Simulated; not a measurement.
# Al2F2Rb2, r2SCAN: a self-consistent calculation at fixed positions

Program: an electronic-structure code (development build), plane waves with its own PAW datasets. The cell is a known structure type with other elements put in, at an estimated volume. It was generated, and needn't be a real material.

## Input

Lengths are in Å, energies in eV and positions fractional. Keys for the starting density, mixing and convergence are left out.

```yaml
crystal:
  lattice:
    - [4.206722, 0.0, 0.0]
    - [0.0, 4.206722, 0.0]
    - [0.0, 0.0, 7.844461]
  atoms:
    - { symbol: Al, position: [0.0, 0.0, 0.0] }
    - { symbol: Al, position: [0.5, 0.5, 0.0] }
    - { symbol: F, position: [0.0, 0.5, 0.1764] }
    - { symbol: F, position: [0.5, 0.0, 0.8236] }
    - { symbol: Rb, position: [0.0, 0.5, 0.6414] }
    - { symbol: Rb, position: [0.5, 0.0, 0.3586] }
kpoints:
  mp_grid: { grid: [4, 4, 3], shift: [0.0, 0.0, 0.0] }
magnetization:
  spin_polarized: false
scf:
  occupations: { method: fermi_dirac }
  lower_state_search: "off"
hamiltonian:
  pseudopotentials: { kind: paw }
  xc: r2scan
basis:
  ecutwfc: 500
```

## Result

- Free energy: -9254.5725 eV per cell, -1542.4287 eV per atom (its zero depends on the PAW datasets)
- Energy extrapolated to zero smearing: -9254.5214 eV per cell
- Valence electrons: 38
- k-points at the start of the run: 12
- Spin: not polarised

Electrons near each atom are the smooth valence density's integral over a sphere (radii in Å: Al 1.40, F 0.96, Rb 1.40). The spheres may overlap, only waves up to 11 Å⁻¹ are summed, and the values aren't ionic charges.

| Atom | Electrons |
|---|---|
| Al 1 | 1.77 |
| Al 2 | 1.77 |
| F 3 | 6.67 |
| F 4 | 6.67 |
| Rb 5 | 7.49 |
| Rb 6 | 7.49 |

Long-wave Fourier components of the smooth valence density, as its integral over the cell times exp(-iG·r), in electrons:

| h k l | d, Å | Re | Im |
|---|---|---|---|
| 0 0 1 | 7.845 | 1.21 | 0.00 |
| 0 0 2 | 3.922 | -7.56 | 0.00 |
| 0 1 1 | 3.707 | 0.00 | 2.76 |
| 0 1 -1 | 3.707 | 0.00 | -2.76 |
| 1 0 1 | 3.707 | 0.00 | -2.76 |
| 1 0 -1 | 3.707 | 0.00 | 2.76 |
| 1 1 0 | 2.975 | -18.5 | 0.00 |
| 1 -1 0 | 2.975 | -18.5 | 0.00 |
| 0 1 2 | 2.869 | 0.00 | 16.1 |
| 0 1 -2 | 2.869 | 0.00 | -16.1 |
| 1 0 2 | 2.869 | 0.00 | -16.1 |
| 1 0 -2 | 2.869 | 0.00 | 16.1 |
| 1 1 1 | 2.781 | 0.66 | 0.00 |
| 1 1 -1 | 2.781 | 0.66 | 0.00 |

This state isn't known to be the ground state.
